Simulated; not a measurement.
# NBa2H, r2SCAN: a self-consistent calculation at fixed positions

Program: an electronic-structure code (development build), plane waves with its own PAW datasets. The cell is strained, with displaced atoms. It was generated, and needn't be a real material.

## Input

Lengths are in Å, energies in eV and positions fractional. Keys for the starting density, mixing and convergence are left out.

```yaml
crystal:
  lattice:
    - [4.003119, 0.047407, 0.030616]
    - [-1.960504, 3.509858, -0.089056]
    - [0.024576, -2.500192, 6.925001]
  atoms:
    - { symbol: "N", position: [0.490981, 4.7e-05, 0.498771] }
    - { symbol: Ba, position: [0.236365, 0.481123, 0.71918] }
    - { symbol: Ba, position: [0.759308, 0.490712, 0.27588] }
    - { symbol: H, position: [0.006304, 0.999321, 0.00576] }
kpoints:
  mp_grid: { grid: [5, 6, 3], shift: [0.0, 0.0, 0.0] }
magnetization:
  spin_polarized: false
scf:
  occupations: { method: gaussian, width: 0.0299 }
  lower_state_search: "off"
hamiltonian:
  pseudopotentials: { kind: paw }
  xc: r2scan
basis:
  ecutwfc: 500
```

## Result

- Free energy: -12332.3071 eV per cell, -3083.0768 eV per atom (its zero depends on the PAW datasets)
- Energy extrapolated to zero smearing: -12332.3071 eV per cell
- Valence electrons: 26
- k-points at the start of the run: 46
- Spin: not polarised

Electrons near each atom are the smooth valence density's integral over a sphere (radii in Å: N 1.02, Ba 1.40, H 0.66). The spheres may overlap, only waves up to 11 Å⁻¹ are summed, and the values aren't ionic charges.

| Atom | Electrons |
|---|---|
| N 1 | 4.66 |
| Ba 2 | 7.41 |
| Ba 3 | 7.40 |
| H 4 | 0.62 |

Long-wave Fourier components of the smooth valence density, as its integral over the cell times exp(-iG·r), in electrons:

| h k l | d, Å | Re | Im |
|---|---|---|---|
| 0 0 1 | 6.871 | -6.76 | -0.12 |
| 0 1 -1 | 3.505 | -1.84 | 0.17 |
| 1 0 0 | 3.464 | -2.49 | -0.26 |
| 0 0 2 | 3.435 | -3.16 | -0.26 |
| 1 -1 0 | 3.380 | -3.42 | -0.25 |
| 1 0 -1 | 3.336 | -3.37 | 0.20 |
| 1 -1 1 | 3.303 | -3.14 | 0.65 |
| 0 1 0 | 3.298 | -3.28 | -0.71 |
| 0 1 -2 | 2.971 | 10.9 | 0.37 |
| 1 0 1 | 2.896 | 10.6 | 0.35 |
| 1 -1 -1 | 2.820 | 10.2 | -0.38 |
| 1 -1 2 | 2.690 | -0.33 | -0.40 |
| 1 0 -2 | 2.685 | -0.93 | -0.13 |
| 0 1 1 | 2.627 | -1.34 | 0.06 |

This state isn't known to be the ground state.
